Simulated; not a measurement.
# Ga2MnNi, PBE: a self-consistent calculation at fixed positions

Program: an electronic-structure code (development build), plane waves with its own PAW datasets. The cell is a known structure type with other elements put in, then strained and with its atoms displaced. It was generated, and needn't be a real material.

## Input

Lengths are in Å, energies in eV and positions fractional. Keys for the starting density, mixing and convergence are left out.

```yaml
crystal:
  lattice:
    - [0.012679, 2.881666, 2.855079]
    - [2.915, -0.034044, 2.901803]
    - [2.878328, 2.891719, 0.002627]
  atoms:
    - { symbol: Ga, position: [0.250242, 0.239466, 0.290362] }
    - { symbol: Ga, position: [0.737523, 0.780007, 0.732711] }
    - { symbol: Mn, position: [0.478047, 0.474863, 0.492699] }
    - { symbol: Ni, position: [0.053296, 0.0046, 0.963491] }
kpoints:
  mp_grid: { grid: [5, 5, 5], shift: [0.0, 0.5, 0.0] }
magnetization:
  spin_polarized: false
scf:
  occupations: { method: fermi_dirac }
  lower_state_search: "off"
hamiltonian:
  pseudopotentials: { kind: paw }
  xc: pbe
basis:
  ecutwfc: 420
```

## Result

- Free energy: -17304.3080 eV per cell, -4326.0770 eV per atom (its zero depends on the PAW datasets)
- Energy extrapolated to zero smearing: -17304.2532 eV per cell
- Valence electrons: 59
- k-points at the start of the run: 63
- Spin: not polarised

Electrons near each atom are the smooth valence density's integral over a sphere (radii in Å: Ga 1.40, Mn 1.40, Ni 1.38). The spheres may overlap, only waves up to 11 Å⁻¹ are summed, and the values aren't ionic charges.

| Atom | Electrons |
|---|---|
| Ga 1 | 12.65 |
| Ga 2 | 12.58 |
| Mn 3 | 15.01 |
| Ni 4 | 18.06 |

Long-wave Fourier components of the smooth valence density, as its integral over the cell times exp(-iG·r), in electrons:

| h k l | d, Å | Re | Im |
|---|---|---|---|
| 0 1 0 | 3.383 | 5.75 | -2.37 |
| 1 1 1 | 3.330 | 5.49 | -5.89 |
| 0 0 1 | 3.326 | -0.67 | 3.01 |
| 1 0 0 | 3.310 | 1.70 | -6.30 |
| 1 0 1 | 2.903 | 6.02 | 1.08 |
| 0 1 1 | 2.890 | 5.50 | 7.19 |
| 1 1 0 | 2.877 | 4.53 | -1.35 |
| 0 1 -1 | 2.059 | 31.5 | -1.72 |
| 1 -1 0 | 2.057 | 31.7 | -2.00 |
| 1 2 1 | 2.056 | 31.2 | -0.27 |
| 1 1 2 | 2.040 | 31.0 | 1.65 |
| 2 1 1 | 2.028 | 29.9 | -2.08 |
| 1 0 -1 | 2.022 | 30.2 | -3.42 |
| 1 -1 1 | 1.763 | -1.47 | -1.03 |

This state isn't known to be the ground state.
